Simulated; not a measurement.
# Pd2C4K2, PBE: a self-consistent calculation at fixed positions

Program: an electronic-structure code (development build), plane waves with its own PAW datasets. The cell is a known structure type with other elements put in, then strained and with its atoms displaced. It was generated, and needn't be a real material.

## Input

Lengths are in Å, energies in eV and positions fractional. Keys for the starting density, mixing and convergence are left out.

```yaml
crystal:
  lattice:
    - [4.939918, -0.034488, 0.037653]
    - [-0.034488, 4.840225, 0.064351]
    - [0.063325, 0.108225, 8.23344]
  atoms:
    - { symbol: Pd, position: [0.509332, 0.482363, 0.993707] }
    - { symbol: Pd, position: [0.495209, 0.513457, 0.517373] }
    - { symbol: C, position: [0.113062, 0.479624, 0.504125] }
    - { symbol: C, position: [0.470904, 0.11918, 0.994888] }
    - { symbol: C, position: [0.859028, 0.456774, 0.503986] }
    - { symbol: C, position: [0.491233, 0.851689, 0.008984] }
    - { symbol: K, position: [0.999766, 0.980069, 0.263546] }
    - { symbol: K, position: [0.969775, 0.000271, 0.75736] }
kpoints:
  mp_grid: { grid: [4, 4, 3], shift: [0.5, 0.0, 0.0] }
magnetization:
  spin_polarized: false
scf:
  occupations: { method: fermi_dirac }
  lower_state_search: "off"
hamiltonian:
  pseudopotentials: { kind: paw }
  xc: pbe
basis:
  ecutwfc: 420
```

## Result

- Free energy: -18019.9725 eV per cell, -2252.4966 eV per atom (its zero depends on the PAW datasets)
- Energy extrapolated to zero smearing: -18019.8622 eV per cell
- Valence electrons: 70
- k-points at the start of the run: 24
- Spin: not polarised

Electrons near each atom are the smooth valence density's integral over a sphere (radii in Å: Pd 1.40, C 1.06, K 1.40). The spheres may overlap, only waves up to 11 Å⁻¹ are summed, and the values aren't ionic charges.

| Atom | Electrons |
|---|---|
| Pd 1 | 17.96 |
| Pd 2 | 17.71 |
| C 3 | 4.34 |
| C 4 | 4.42 |
| C 5 | 4.44 |
| C 6 | 4.36 |
| K 7 | 7.80 |
| K 8 | 7.80 |

Long-wave Fourier components of the smooth valence density, as its integral over the cell times exp(-iG·r), in electrons:

| h k l | d, Å | Re | Im |
|---|---|---|---|
| 0 0 1 | 8.230 | -0.27 | 2.64 |
| 1 0 0 | 4.939 | -18.6 | 1.37 |
| 0 1 0 | 4.839 | -18.5 | -0.48 |
| 1 0 1 | 4.264 | -11.9 | -1.80 |
| 0 1 1 | 4.221 | 10.8 | -3.44 |
| 1 0 -1 | 4.206 | -9.44 | 2.22 |
| 0 1 -1 | 4.123 | 8.68 | 0.94 |
| 0 0 2 | 4.115 | 27.3 | -0.72 |
| 1 -1 0 | 3.482 | 29.4 | 0.04 |
| 1 1 0 | 3.432 | 29.6 | 0.04 |
| 1 -1 -1 | 3.216 | 2.00 | -5.47 |
| 1 1 1 | 3.201 | -0.95 | 3.14 |
| 1 -1 1 | 3.197 | -1.17 | -2.09 |
| 1 0 2 | 3.186 | -35.9 | 2.05 |

This state isn't known to be the ground state.
